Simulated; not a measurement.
# ReF6K2, PBE: a self-consistent calculation at fixed positions

Program: an electronic-structure code (development build), plane waves with its own PAW datasets. The cell is strained, with displaced atoms. It was generated, and needn't be a real material.

## Input

Lengths are in Å, energies in eV and positions fractional. Keys for the starting density, mixing and convergence are left out.

```yaml
crystal:
  lattice:
    - [2.877735, 4.966357, -0.022181]
    - [-2.873165, 4.963718, -0.000918]
    - [-0.016568, -0.010392, 4.440523]
  atoms:
    - { symbol: Re, position: [0.992764, 0.015729, 0.014655] }
    - { symbol: F, position: [0.327556, 0.838537, 0.238236] }
    - { symbol: F, position: [0.863288, 0.31745, 0.252564] }
    - { symbol: F, position: [0.835162, 0.841577, 0.250397] }
    - { symbol: F, position: [0.169338, 0.163755, 0.803816] }
    - { symbol: F, position: [0.176396, 0.683813, 0.776153] }
    - { symbol: F, position: [0.684917, 0.169257, 0.797313] }
    - { symbol: K, position: [0.320747, 0.322064, 0.286243] }
    - { symbol: K, position: [0.641718, 0.681207, 0.681758] }
kpoints:
  mp_grid: { grid: [4, 4, 4], shift: [0.0, 0.0, 0.5] }
magnetization:
  spin_polarized: false
scf:
  occupations: { method: fermi_dirac, width: 0.0327 }
  lower_state_search: "off"
hamiltonian:
  pseudopotentials: { kind: paw }
  xc: pbe
basis:
  ecutwfc: 420
```

## Result

- Free energy: -18797.2974 eV per cell, -2088.5886 eV per atom (its zero depends on the PAW datasets)
- Energy extrapolated to zero smearing: -18797.2554 eV per cell
- Valence electrons: 75
- k-points at the start of the run: 32
- Spin: not polarised

Electrons near each atom are the smooth valence density's integral over a sphere (radii in Å: Re 1.40, F 0.96, K 1.40). The spheres may overlap, only waves up to 11 Å⁻¹ are summed, and the values aren't ionic charges.

| Atom | Electrons |
|---|---|
| Re 1 | 14.92 |
| F 2 | 6.77 |
| F 3 | 6.80 |
| F 4 | 6.75 |
| F 5 | 6.79 |
| F 6 | 6.74 |
| F 7 | 6.82 |
| K 8 | 7.85 |
| K 9 | 7.86 |

Long-wave Fourier components of the smooth valence density, as the integral over the cell of the density times exp(-iG·r), in electrons:

| h k l | d, Å | Re | Im |
|---|---|---|---|
| 1 0 0 | 4.978 | 12.1 | -1.17 |
| 0 1 0 | 4.974 | 13.6 | -1.22 |
| 1 1 0 | 4.965 | 12.0 | -2.56 |
| 0 0 1 | 4.440 | 11.9 | -2.15 |
| 1 0 -1 | 3.328 | 10.8 | 0.98 |
| 0 1 1 | 3.319 | 11.2 | -4.88 |
| 1 1 -1 | 3.317 | 11.8 | -1.13 |
| 0 1 -1 | 3.306 | 12.6 | -2.42 |
| 1 1 1 | 3.302 | 11.0 | 2.56 |
| 1 0 1 | 3.299 | 11.5 | -4.34 |
| 1 -1 0 | 2.875 | 6.83 | 3.83 |
| 2 1 0 | 2.870 | 6.37 | 1.00 |
| 1 2 0 | 2.868 | 6.71 | 0.73 |
| 2 0 0 | 2.489 | -11.5 | 1.33 |

This state isn't known to be the ground state.
